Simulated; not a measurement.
# BaErCoO5, a composed functional: a self-consistent calculation at fixed positions

Program: an electronic-structure code (development build), plane waves with its own PAW datasets. The cell is a crystal's, with a point defect. It was generated, and needn't be a real material.

## Input

Lengths are in Å, energies in eV and positions fractional. Keys for the starting density, mixing and convergence are left out.

```yaml
crystal:
  lattice:
    - [3.85032, 0.057654, 0.030425]
    - [0.057654, 3.762908, -0.016828]
    - [0.058645, -0.032436, 7.20262]
  atoms:
    - { symbol: Ba, position: [0.987452, 0.997828, 0.01432] }
    - { symbol: Er, position: [0.973291, 0.011539, 0.504694] }
    - { symbol: Co, position: [0.514769, 0.543966, 0.736498] }
    - { symbol: O, position: [0.470173, 0.506694, 0.004823] }
    - { symbol: O, position: [0.021558, 0.513364, 0.321417] }
    - { symbol: O, position: [0.476396, 0.030063, 0.315823] }
    - { symbol: O, position: [0.028878, 0.495088, 0.691362] }
    - { symbol: O, position: [0.51082, 0.967889, 0.696284] }
kpoints:
  mp_grid: { grid: [5, 5, 3], shift: [0.0, 0.0, 0.0] }
magnetization:
  spin_polarized: false
scf:
  occupations: { method: fermi_dirac }
  lower_state_search: "off"
hamiltonian:
  pseudopotentials: { kind: paw }
  xc: { exchange: { rpbe: 0.28, rpw86: 0.72 }, correlation: pbe }
basis:
  ecutwfc: 420
```

## Result

- Free energy: -26137.6640 eV per cell, -3267.2080 eV per atom (its zero depends on the PAW datasets)
- Energy extrapolated to zero smearing: -26137.3824 eV per cell
- Valence electrons: 79
- k-points at the start of the run: 38
- Spin: not polarised

Electrons near each atom are the smooth valence density's integral over a sphere (radii in Å: Ba 1.40, Er 1.40, Co 1.39, O 0.95). The spheres may overlap, only waves up to 11 Å⁻¹ are summed, and the values aren't ionic charges.

| Atom | Electrons |
|---|---|
| Ba 1 | 7.44 |
| Er 2 | 20.14 |
| Co 3 | 17.91 |
| O 4 | 5.54 |
| O 5 | 5.45 |
| O 6 | 5.42 |
| O 7 | 5.69 |
| O 8 | 5.83 |

Long-wave Fourier components of the smooth valence density, as its integral over the cell times exp(-iG·r), in electrons:

| h k l | d, Å | Re | Im |
|---|---|---|---|
| 0 0 1 | 7.202 | -16.3 | 15.7 |
| 1 0 0 | 3.849 | 2.58 | 1.50 |
| 0 1 0 | 3.761 | 2.83 | 3.17 |
| 0 0 2 | 3.601 | -1.62 | -3.22 |
| 1 0 1 | 3.417 | -17.1 | -15.3 |
| 1 0 -1 | 3.372 | -13.0 | 10.3 |
| 0 1 -1 | 3.347 | -9.93 | 13.3 |
| 0 1 1 | 3.321 | -19.3 | -11.3 |
| 1 1 0 | 2.732 | 15.0 | -1.00 |
| 1 0 2 | 2.651 | 24.4 | 2.60 |
| 1 -1 0 | 2.650 | 15.1 | 7.25 |
| 0 1 -2 | 2.613 | 21.1 | -4.98 |
| 1 0 -2 | 2.608 | 22.4 | 0.67 |
| 0 1 2 | 2.589 | 23.3 | -3.25 |

This state isn't known to be the ground state.
